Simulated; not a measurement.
# Os2B4, PBE: a self-consistent calculation at fixed positions

Program: an electronic-structure code (development build), plane waves with its own PAW datasets. The cell matches entry 1510804 of the Crystallography Open Database, at 1.046 times its volume per atom.

## Input

Lengths are in Å, energies in eV and positions fractional. Keys for the starting density, mixing and convergence are left out.

```yaml
crystal:
  lattice:
    - [4.755458, 0.0, 0.0]
    - [0.0, 2.915815, 0.0]
    - [0.0, 0.0, 4.138183]
  atoms:
    - { symbol: Os, position: [0.0, 0.0, 0.1535] }
    - { symbol: Os, position: [0.5, 0.5, 0.8465] }
    - { symbol: B, position: [0.808, 0.0, 0.632] }
    - { symbol: B, position: [0.192, 0.0, 0.632] }
    - { symbol: B, position: [0.308, 0.5, 0.368] }
    - { symbol: B, position: [0.692, 0.5, 0.368] }
kpoints:
  mp_grid: { grid: [4, 6, 4], shift: [0.0, 0.0, 0.0] }
magnetization:
  spin_polarized: false
scf:
  occupations: { method: fermi_dirac, width: 0.0183 }
  lower_state_search: "off"
hamiltonian:
  pseudopotentials: { kind: paw }
  xc: pbe
basis:
  ecutwfc: 420
```

## Result

- Free energy: -23393.9166 eV per cell, -3898.9861 eV per atom (its zero depends on the PAW datasets)
- Energy extrapolated to zero smearing: -23393.9158 eV per cell
- Valence electrons: 44
- k-points at the start of the run: 36
- Spin: not polarised

Electrons near each atom are the smooth valence density's integral over a sphere (radii in Å: Os 1.40, B 1.15). The spheres may overlap, only waves up to 11 Å⁻¹ are summed, and the values aren't ionic charges.

| Atom | Electrons |
|---|---|
| Os 1 | 15.25 |
| Os 2 | 15.25 |
| B 3 | 3.29 |
| B 4 | 3.29 |
| B 5 | 3.29 |
| B 6 | 3.29 |

Long-wave Fourier components of the smooth valence density, as its integral over the cell times exp(-iG·r), in electrons:

| h k l | d, Å | Re | Im |
|---|---|---|---|
| 0 0 1 | 4.138 | 7.92 | 0.00 |
| 1 0 1 | 3.122 | 0.00 | -14.0 |
| 1 0 -1 | 3.122 | 0.00 | 14.0 |
| 1 1 0 | 2.486 | 15.8 | 0.00 |
| 1 -1 0 | 2.486 | 15.8 | 0.00 |
| 0 1 1 | 2.384 | 0.00 | -8.69 |
| 0 1 -1 | 2.384 | 0.00 | 8.69 |
| 2 0 0 | 2.378 | 11.0 | 0.00 |
| 1 1 1 | 2.131 | 5.77 | 0.00 |
| 1 1 -1 | 2.131 | 5.77 | 0.00 |
| 1 -1 1 | 2.131 | 5.77 | 0.00 |
| 1 -1 -1 | 2.131 | 5.77 | 0.00 |
| 0 0 2 | 2.069 | -4.24 | 0.00 |
| 2 0 1 | 2.062 | 7.20 | 0.00 |

This state isn't known to be the ground state.
